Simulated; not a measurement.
# Si3BiO6, LDA with spin-orbit coupling: a self-consistent calculation at fixed positions

Program: an electronic-structure code (development build), plane waves with its own PAW datasets. The cell is a known structure type with other elements put in, at an estimated volume. It was generated, and needn't be a real material.

## Input

Lengths are in Å, energies in eV and positions fractional. Keys for the starting density, mixing and convergence are left out.

```yaml
crystal:
  lattice:
    - [3.929616, 2.757247, 0.0]
    - [3.929616, -2.757247, 0.0]
    - [1.935341, 0.0, -6.922275]
  atoms:
    - { symbol: Si, position: [0.709, 0.291, 0.5] }
    - { symbol: Si, position: [0.308, 0.196, 0.306] }
    - { symbol: Si, position: [0.804, 0.692, 0.694] }
    - { symbol: Bi, position: [0.0, 0.0, 0.0] }
    - { symbol: O, position: [0.395, 0.313, 0.451] }
    - { symbol: O, position: [0.687, 0.605, 0.549] }
    - { symbol: O, position: [0.498, 0.086, 0.124] }
    - { symbol: O, position: [0.914, 0.502, 0.876] }
    - { symbol: O, position: [0.793, 0.023, 0.684] }
    - { symbol: O, position: [0.977, 0.207, 0.316] }
kpoints:
  mp_grid: { grid: [4, 4, 3], shift: [0.5, 0.5, 0.0] }
magnetization:
  noncollinear: true
  spin_orbit: true
scf:
  occupations: { method: fermi_dirac }
hamiltonian:
  pseudopotentials: { kind: paw_fr }
  xc: lda
basis:
  ecutwfc: 420
```

## Result

- Free energy: -17283.5117 eV per cell, -1728.3512 eV per atom (its zero depends on the PAW datasets)
- Energy extrapolated to zero smearing: -17283.4676 eV per cell
- Valence electrons: 63
- k-points at the start of the run: 16
- Spin: spinor wavefunctions, with every site's spin moment under 0.01 μB

Electrons near each atom are the smooth valence density's integral over a sphere (radii in Å: Si 1.40, Bi 1.40, O 0.95). The spheres may overlap, only waves up to 11 Å⁻¹ are summed, and the values aren't ionic charges.

| Atom | Electrons |
|---|---|
| Si 1 | 7.46 |
| Si 2 | 7.77 |
| Si 3 | 7.77 |
| Bi 4 | 12.81 |
| O 5 | 6.07 |
| O 6 | 6.07 |
| O 7 | 5.81 |
| O 8 | 5.81 |
| O 9 | 5.98 |
| O 10 | 5.98 |

Long-wave Fourier components of the smooth valence density, as its integral over the cell times exp(-iG·r), in electrons:

| h k l | d, Å | Re | Im |
|---|---|---|---|
| 0 0 1 | 6.922 | 0.87 | 0.00 |
| 0 1 0 | 4.457 | 9.98 | -11.9 |
| 1 0 0 | 4.457 | 9.98 | 11.9 |
| 0 1 1 | 4.051 | 2.04 | -1.52 |
| 1 0 1 | 4.051 | 2.04 | 1.52 |
| 1 1 0 | 3.784 | 0.82 | 0.00 |
| 1 1 1 | 3.776 | 2.15 | 0.00 |
| 0 1 -1 | 3.503 | 22.0 | 7.89 |
| 1 0 -1 | 3.503 | 22.0 | -7.89 |
| 0 0 2 | 3.461 | 9.70 | 0.00 |
| 1 1 -1 | 2.998 | 4.46 | 0.00 |
| 1 1 2 | 2.986 | 11.3 | 0.00 |
| 0 1 2 | 2.971 | 4.90 | -7.96 |
| 1 0 2 | 2.971 | 4.90 | 7.96 |

This state isn't known to be the ground state.
